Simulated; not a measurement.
# O2Lu2Se, a composed functional: a self-consistent calculation at fixed positions

Program: an electronic-structure code (development build), plane waves with its own PAW datasets. The cell is a known structure type with other elements put in, then strained and with its atoms displaced. It was generated, and needn't be a real material.

## Input

Lengths are in Å, energies in eV and positions fractional. Keys for the starting density, mixing and convergence are left out.

```yaml
crystal:
  lattice:
    - [0.013227, 3.79126, -0.017675]
    - [3.768817, 0.013227, -0.004597]
    - [1.898296, 1.930215, -5.946025]
  atoms:
    - { symbol: O, position: [0.239667, 0.742421, 0.523287] }
    - { symbol: O, position: [0.770352, 0.215767, 0.508247] }
    - { symbol: Lu, position: [0.346239, 0.323961, 0.326443] }
    - { symbol: Lu, position: [0.647015, 0.672522, 0.678141] }
    - { symbol: Se, position: [0.986849, 0.959523, 0.993989] }
kpoints:
  mp_grid: { grid: [3, 3, 2], shift: [0, 0, 0] }
magnetization:
  spin_polarized: false
scf:
  occupations: { method: fermi_dirac, width: 0.0558 }
hamiltonian:
  pseudopotentials: { kind: paw }
  xc: { exchange: pbesol, correlation: pbesol, exx: { coeff: 0.354 } }
basis:
  ecutwfc: 420
```

## Result

The hybrid ran on the mesh above. Its free energy and density were then corrected to a 5×5×3 mesh, by adding the change that a PBEsol run showed between the two meshes.

- Free energy: -35893.6345 eV per cell, -7178.7269 eV per atom (its zero depends on the PAW datasets)
- Valence electrons: 78
- k-points at the start of the run: 10
- Spin: not polarised

Electrons near each atom are the smooth valence density's integral over a sphere (radii in Å: O 0.95, Lu 1.40, Se 1.40). The spheres may overlap, only waves up to 11 Å⁻¹ are summed, and the values aren't ionic charges.

| Atom | Electrons |
|---|---|
| O 1 | 5.88 |
| O 2 | 5.88 |
| Lu 3 | 22.99 |
| Lu 4 | 23.26 |
| Se 5 | 15.07 |

Long-wave Fourier components of the smooth valence density, as its integral over the cell times exp(-iG·r), in electrons:

| h k l | d, Å | Re | Im |
|---|---|---|---|
| 0 0 1 | 5.935 | -16.8 | 1.99 |
| 1 0 1 | 3.621 | -5.69 | 1.40 |
| 1 0 0 | 3.602 | -8.88 | 0.56 |
| 0 1 1 | 3.595 | -11.8 | 3.54 |
| 0 1 0 | 3.590 | -4.57 | 3.06 |
| 0 0 2 | 2.967 | -0.64 | -0.42 |
| 1 0 2 | 2.750 | 42.9 | 1.34 |
| 0 1 2 | 2.732 | 43.4 | 2.64 |
| 0 1 -1 | 2.726 | 42.2 | 2.98 |
| 1 0 -1 | 2.725 | 41.0 | 1.54 |
| 1 1 1 | 2.682 | 32.9 | 4.23 |
| 1 -1 0 | 2.663 | 33.2 | -0.03 |
| 1 1 2 | 2.452 | 2.85 | 2.92 |
| 1 1 0 | 2.437 | 2.98 | 3.37 |

This state isn't known to be the ground state.
